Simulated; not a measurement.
# Al2Se2F4Cl6, a composed functional: a self-consistent calculation at fixed positions

Program: an electronic-structure code (development build), plane waves with its own PAW datasets. The cell is a known structure type with other elements put in, at an estimated volume. It was generated, and needn't be a real material.

## Input

Lengths are in Å, energies in eV and positions fractional. Keys for the starting density, mixing and convergence are left out.

```yaml
crystal:
  lattice:
    - [6.428957, 0.0, 0.0]
    - [-2.518057, 7.210198, 0.0]
    - [-2.322061, -1.441186, 7.646635]
  atoms:
    - { symbol: Al, position: [0.29391, 0.80173, 0.15625] }
    - { symbol: Al, position: [0.70609, 0.19827, 0.84375] }
    - { symbol: Se, position: [0.38633, 0.75372, 0.77283] }
    - { symbol: Se, position: [0.61367, 0.24628, 0.22717] }
    - { symbol: F, position: [0.382, 0.7677, 0.9637] }
    - { symbol: F, position: [0.618, 0.2323, 0.0363] }
    - { symbol: F, position: [0.5814, 0.9379, 0.7692] }
    - { symbol: F, position: [0.4186, 0.0621, 0.2308] }
    - { symbol: Cl, position: [0.46215, 0.67201, 0.35508] }
    - { symbol: Cl, position: [0.53785, 0.32799, 0.64492] }
    - { symbol: Cl, position: [0.91884, 0.71687, 0.08914] }
    - { symbol: Cl, position: [0.08116, 0.28313, 0.91086] }
    - { symbol: Cl, position: [0.07711, 0.79712, 0.63785] }
    - { symbol: Cl, position: [0.92289, 0.20288, 0.36215] }
kpoints:
  mp_grid: { grid: [3, 3, 3], shift: [0.5, 0.5, 0.5] }
magnetization:
  spin_polarized: false
scf:
  occupations: { method: fermi_dirac }
  lower_state_search: "off"
hamiltonian:
  pseudopotentials: { kind: paw }
  xc: { exchange: rpw86, correlation: pbe }
basis:
  ecutwfc: 420
```

## Result

- Free energy: -21923.0091 eV per cell, -1565.9292 eV per atom (its zero depends on the PAW datasets)
- Energy extrapolated to zero smearing: -21922.8124 eV per cell
- Valence electrons: 108
- k-points at the start of the run: 14
- Spin: not polarised

Electrons near each atom are the smooth valence density's integral over a sphere (radii in Å: Al 1.40, Se 1.40, F 0.96, Cl 1.28). The spheres may overlap, only waves up to 11 Å⁻¹ are summed, and the values aren't ionic charges.

| Atom | Electrons |
|---|---|
| Al 1 | 2.93 |
| Al 2 | 2.93 |
| Se 3 | 17.85 |
| Se 4 | 17.85 |
| F 5 | 7.02 |
| F 6 | 7.02 |
| F 7 | 7.01 |
| F 8 | 7.01 |
| Cl 9 | 6.23 |
| Cl 10 | 6.23 |
| Cl 11 | 6.24 |
| Cl 12 | 6.24 |
| Cl 13 | 6.28 |
| Cl 14 | 6.28 |

Long-wave Fourier components of the smooth valence density, as its integral over the cell times exp(-iG·r), in electrons:

| h k l | d, Å | Re | Im |
|---|---|---|---|
| 0 0 1 | 7.647 | 15.9 | 0.00 |
| 0 1 0 | 7.085 | 10.7 | 0.00 |
| 0 1 -1 | 5.756 | 29.4 | 0.00 |
| 1 0 0 | 5.731 | -33.4 | 0.00 |
| 1 -1 0 | 5.565 | -35.1 | 0.00 |
| 1 0 -1 | 5.545 | -21.0 | 0.00 |
| 1 -1 -1 | 4.926 | 8.52 | 0.00 |
| 0 1 1 | 4.775 | -23.6 | 0.00 |
| 1 -1 1 | 4.167 | -30.8 | 0.00 |
| 1 0 1 | 3.997 | 9.16 | 0.00 |
| 1 1 -1 | 3.963 | -16.7 | 0.00 |
| 0 0 2 | 3.823 | -24.9 | 0.00 |
| 1 1 0 | 3.822 | 18.9 | 0.00 |
| 1 0 -2 | 3.813 | 17.7 | 0.00 |

This state isn't known to be the ground state.
